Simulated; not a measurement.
# W12Zr, PBE: a self-consistent calculation at fixed positions

Program: an electronic-structure code (development build), plane waves with its own PAW datasets. The system is an isolated atom, molecule or cluster in a periodic box.

## Input

Lengths are in Å, energies in eV and positions fractional. Keys for the starting density, mixing and convergence are left out.

```yaml
crystal:
  lattice:
    - [16.811165, 0.0, 0.0]
    - [0.0, 16.811165, 0.0]
    - [0.0, 0.0, 16.811165]
  atoms:
    - { symbol: W, position: [0.672695987, 0.442434671, 0.442434671] }
    - { symbol: W, position: [0.557565329, 0.327304013, 0.442434671] }
    - { symbol: W, position: [0.557565329, 0.442434671, 0.327304013] }
    - { symbol: W, position: [0.442434671, 0.672695987, 0.442434671] }
    - { symbol: W, position: [0.442434671, 0.557565329, 0.327304013] }
    - { symbol: W, position: [0.327304013, 0.557565329, 0.442434671] }
    - { symbol: W, position: [0.442434671, 0.442434671, 0.672695987] }
    - { symbol: W, position: [0.442434671, 0.327304013, 0.557565329] }
    - { symbol: W, position: [0.327304013, 0.442434671, 0.557565329] }
    - { symbol: W, position: [0.672695987, 0.557565329, 0.557565329] }
    - { symbol: W, position: [0.557565329, 0.557565329, 0.672695987] }
    - { symbol: W, position: [0.557565329, 0.672695987, 0.557565329] }
    - { symbol: Zr, position: [0.5, 0.5, 0.5] }
kpoints:
  mp_grid: { grid: [1, 1, 1], shift: [0.0, 0.0, 0.0] }
magnetization:
  spin_polarized: false
scf:
  occupations: { method: cold, width: 0.022 }
  lower_state_search: "off"
hamiltonian:
  pseudopotentials: { kind: paw }
  xc: pbe
total_charge: -1
basis:
  ecutwfc: 420
```

## Result

- Free energy: -128751.5361 eV per cell, -9903.9643 eV per atom (its zero depends on the PAW datasets)
- Energy extrapolated to zero smearing: -128751.5335 eV per cell
- Valence electrons: 181
- k-points at the start of the run: 1
- Spin: not polarised

Electrons near each atom are the smooth valence density's integral over a sphere (radii in Å: W 1.40, Zr 1.40). The spheres may overlap, only waves up to 11 Å⁻¹ are summed, and the values aren't ionic charges.

| Atom | Electrons |
|---|---|
| W 1 | 12.14 |
| W 2 | 12.14 |
| W 3 | 12.14 |
| W 4 | 12.14 |
| W 5 | 12.14 |
| W 6 | 12.14 |
| W 7 | 12.14 |
| W 8 | 12.14 |
| W 9 | 12.14 |
| W 10 | 12.14 |
| W 11 | 12.14 |
| W 12 | 12.14 |
| Zr 13 | 9.73 |

Long-wave Fourier components of the smooth valence density, as its integral over the cell times exp(-iG·r), in electrons:

| h k l | d, Å | Re | Im |
|---|---|---|---|
| 0 0 1 | 16.811 | -140 | 0.00 |
| 0 1 0 | 16.811 | -140 | 0.00 |
| 1 0 0 | 16.811 | -140 | 0.00 |
| 0 1 1 | 11.887 | 105 | 0.00 |
| 0 1 -1 | 11.887 | 105 | 0.00 |
| 1 0 1 | 11.887 | 105 | 0.00 |
| 1 0 -1 | 11.887 | 105 | 0.00 |
| 1 1 0 | 11.887 | 105 | 0.00 |
| 1 -1 0 | 11.887 | 105 | 0.00 |
| 1 1 1 | 9.706 | -75.3 | -17.3 |
| 1 1 -1 | 9.706 | -75.3 | 17.3 |
| 1 -1 1 | 9.706 | -75.3 | 17.3 |
| 1 -1 -1 | 9.706 | -75.3 | -17.3 |
| 0 0 2 | 8.406 | 58.4 | 0.00 |

This state isn't known to be the ground state.
